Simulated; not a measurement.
# O3PbTi, a composed functional: a self-consistent calculation at fixed positions

Program: an electronic-structure code (development build), plane waves with its own PAW datasets. The cell is strained, with displaced atoms. It was generated, and needn't be a real material.

## Input

Lengths are in Å, energies in eV and positions fractional. Keys for the starting density, mixing and convergence are left out.

```yaml
crystal:
  lattice:
    - [3.96292245, -0.03732297, -0.02075207]
    - [-0.03732297, 3.90675492, -0.06951156]
    - [-0.02197947, -0.07362289, 4.20447406]
  atoms:
    - { symbol: O, position: [0.5061336, 0.02828614, 0.59911606] }
    - { symbol: O, position: [0.00820544, 0.49387854, 0.60938948] }
    - { symbol: O, position: [0.49017597, 0.49168258, 0.14361735] }
    - { symbol: Pb, position: [0.99190314, 4.188e-05, 0.00369816] }
    - { symbol: Ti, position: [0.51849986, 0.51756556, 0.53398459] }
kpoints:
  mp_grid: { grid: [5, 5, 4], shift: [0.0, 0.5, 0.5] }
magnetization:
  spin_polarized: false
scf:
  occupations: { method: fermi_dirac }
  lower_state_search: "off"
hamiltonian:
  pseudopotentials: { kind: paw }
  xc:
    exchange: { pbe: { weight: 1.0, kappa: 0.669, mu: 0.262 } }
    correlation: pbesol
basis:
  ecutwfc: 420
```

## Result

- Free energy: -16216.0547 eV per cell, -3243.2109 eV per atom (its zero depends on the PAW datasets)
- Energy extrapolated to zero smearing: -16216.0547 eV per cell
- Valence electrons: 44
- k-points at the start of the run: 50
- Spin: not polarised

Electrons near each atom are the smooth valence density's integral over a sphere (radii in Å: O 0.95, Pb 1.40, Ti 1.40). The spheres may overlap, only waves up to 11 Å⁻¹ are summed, and the values aren't ionic charges.

| Atom | Electrons |
|---|---|
| O 1 | 5.71 |
| O 2 | 5.69 |
| O 3 | 5.78 |
| Pb 4 | 11.80 |
| Ti 5 | 12.43 |

Long-wave Fourier components of the smooth valence density, as the integral over the cell of the density times exp(-iG·r), in electrons:

| h k l | d, Å | Re | Im |
|---|---|---|---|
| 0 0 1 | 4.202 | -4.09 | 3.90 |
| 1 0 0 | 3.962 | -4.31 | 1.09 |
| 0 1 0 | 3.904 | -4.38 | -0.45 |
| 0 1 -1 | 2.912 | 11.0 | -1.69 |
| 1 0 -1 | 2.899 | 11.8 | -2.61 |
| 1 0 1 | 2.867 | 11.0 | 1.47 |
| 0 1 1 | 2.811 | 11.0 | 1.39 |
| 1 -1 0 | 2.808 | 9.47 | 0.13 |
| 1 1 0 | 2.755 | 9.13 | 0.29 |
| 1 -1 1 | 2.354 | 8.15 | -5.86 |
| 1 1 -1 | 2.339 | 7.92 | 7.45 |
| 1 -1 -1 | 2.316 | 7.69 | 6.74 |
| 1 1 1 | 2.270 | 7.81 | -5.00 |
| 0 0 2 | 2.101 | 10.2 | -11.8 |

This state isn't known to be the ground state.
